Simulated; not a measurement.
# HSnGaCa, r2SCAN: a self-consistent calculation at fixed positions

Program: an electronic-structure code (development build), plane waves with its own PAW datasets. The cell is a known structure type with other elements put in, at an estimated volume, with no exact symmetry. It was generated, and needn't be a real material.

## Input

Lengths are in Å, energies in eV and positions fractional. Keys for the starting density, mixing and convergence are left out.

```yaml
crystal:
  lattice:
    - [2.13262326, 3.74283911, -0.01948136]
    - [-2.18086718, 3.77069265, -0.1332685]
    - [0.12890738, -0.09990911, 5.16907406]
  atoms:
    - { symbol: H, position: [0.665385, 0.669359, 0.974613] }
    - { symbol: Sn, position: [0.332121, 0.328533, 0.452158] }
    - { symbol: Ga, position: [0.664295, 0.654623, 0.612092] }
    - { symbol: Ca, position: [0.001523, 0.996821, 0.994146] }
kpoints:
  mp_grid: { grid: [5, 5, 4], shift: [0.0, 0.0, 0.0] }
magnetization:
  spin_polarized: false
scf:
  occupations: { method: tetrahedron }
  lower_state_search: "off"
hamiltonian:
  pseudopotentials: { kind: paw }
  xc: r2scan
basis:
  ecutwfc: 500
```

## Result

- Free energy: -11668.2140 eV per cell, -2917.0535 eV per atom (its zero depends on the PAW datasets)
- Valence electrons: 38
- k-points at the start of the run: 51
- Spin: not polarised

Electrons near each atom are the smooth valence density's integral over a sphere (radii in Å: H 0.66, Sn 1.40, Ga 1.40, Ca 1.40). The spheres may overlap, only waves up to 11 Å⁻¹ are summed, and the values aren't ionic charges.

| Atom | Electrons |
|---|---|
| H 1 | 0.64 |
| Sn 2 | 12.43 |
| Ga 3 | 12.20 |
| Ca 4 | 8.34 |

Long-wave Fourier components of the smooth valence density, as its integral over the cell times exp(-iG·r), in electrons:

| h k l | d, Å | Re | Im |
|---|---|---|---|
| 0 0 1 | 5.161 | -10.9 | 4.35 |
| 0 1 0 | 3.756 | -4.21 | 0.64 |
| 1 1 0 | 3.754 | -3.38 | -1.60 |
| 1 0 0 | 3.719 | -3.93 | 0.89 |
| 0 1 -1 | 3.134 | 20.6 | 4.06 |
| 1 1 -1 | 3.094 | 4.89 | 0.05 |
| 1 0 1 | 3.053 | 5.40 | -0.21 |
| 1 0 -1 | 2.983 | 19.8 | 3.01 |
| 1 1 1 | 2.981 | 19.6 | -1.84 |
| 0 1 1 | 2.948 | 5.57 | -0.18 |
| 0 0 2 | 2.580 | 12.6 | -3.73 |
| 0 1 -2 | 2.193 | -7.90 | -5.46 |
| 1 2 0 | 2.175 | 17.5 | 1.72 |
| 1 1 -2 | 2.167 | 9.98 | 0.98 |

This state isn't known to be the ground state.
